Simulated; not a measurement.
# O6Ba2Zr2, r2SCAN: a self-consistent calculation at fixed positions

Program: an electronic-structure code (development build), plane waves with its own PAW datasets. The cell is strained, with displaced atoms. It was generated, and needn't be a real material.

## Input

Lengths are in Å, energies in eV and positions fractional. Keys for the starting density, mixing and convergence are left out.

```yaml
crystal:
  lattice:
    - [8.185714, -0.080783, 0.138993]
    - [-0.040391, 4.121702, -0.079635]
    - [0.069496, -0.079635, 4.337633]
  atoms:
    - { symbol: O, position: [0.975306, 0.492341, 0.492287] }
    - { symbol: O, position: [0.50781, 0.506838, 0.466874] }
    - { symbol: O, position: [0.245478, 0.026878, 0.522098] }
    - { symbol: O, position: [0.749587, 0.033885, 0.519368] }
    - { symbol: O, position: [0.25614, 0.471243, 0.982571] }
    - { symbol: O, position: [0.7472, 0.490706, 0.010211] }
    - { symbol: Ba, position: [0.977827, 0.987729, 0.005045] }
    - { symbol: Ba, position: [0.50874, 0.982992, 0.977697] }
    - { symbol: Zr, position: [0.249602, 0.502617, 0.488597] }
    - { symbol: Zr, position: [0.745675, 0.504839, 0.514574] }
kpoints:
  mp_grid: { grid: [3, 5, 4], shift: [0.5, 0.5, 0.0] }
magnetization:
  spin_polarized: false
scf:
  occupations: { method: fermi_dirac }
  lower_state_search: "off"
hamiltonian:
  pseudopotentials: { kind: paw }
  xc: r2scan
basis:
  ecutwfc: 500
```

## Result

- Free energy: -23749.3117 eV per cell, -2374.9312 eV per atom (its zero depends on the PAW datasets)
- Energy extrapolated to zero smearing: -23749.3117 eV per cell
- Valence electrons: 80
- k-points at the start of the run: 31
- Spin: not polarised

Electrons near each atom are the smooth valence density's integral over a sphere (radii in Å: O 0.95, Ba 1.40, Zr 1.40). The spheres may overlap, only waves up to 11 Å⁻¹ are summed, and the values aren't ionic charges.

| Atom | Electrons |
|---|---|
| O 1 | 5.82 |
| O 2 | 5.81 |
| O 3 | 5.78 |
| O 4 | 5.82 |
| O 5 | 5.71 |
| O 6 | 5.75 |
| Ba 7 | 7.37 |
| Ba 8 | 7.38 |
| Zr 9 | 10.27 |
| Zr 10 | 10.92 |

Long-wave Fourier components of the smooth valence density, as its integral over the cell times exp(-iG·r), in electrons:

| h k l | d, Å | Re | Im |
|---|---|---|---|
| 1 0 0 | 8.181 | -0.58 | 2.86 |
| 0 0 1 | 4.333 | -15.4 | 1.05 |
| 0 1 0 | 4.119 | -15.5 | -1.99 |
| 2 0 0 | 4.091 | -15.9 | 1.44 |
| 1 0 1 | 3.882 | -0.44 | -0.18 |
| 1 0 -1 | 3.779 | -0.16 | -0.13 |
| 1 -1 0 | 3.707 | 1.18 | 0.29 |
| 1 1 0 | 3.652 | 0.07 | -0.91 |
| 0 1 -1 | 3.043 | 9.48 | -1.37 |
| 2 0 1 | 3.024 | 9.65 | -1.89 |
| 0 1 1 | 2.932 | 9.35 | 3.35 |
| 2 -1 0 | 2.930 | 8.97 | -3.66 |
| 2 0 -1 | 2.928 | 8.91 | 2.68 |
| 1 -1 1 | 2.886 | 0.91 | 0.01 |

This state isn't known to be the ground state.
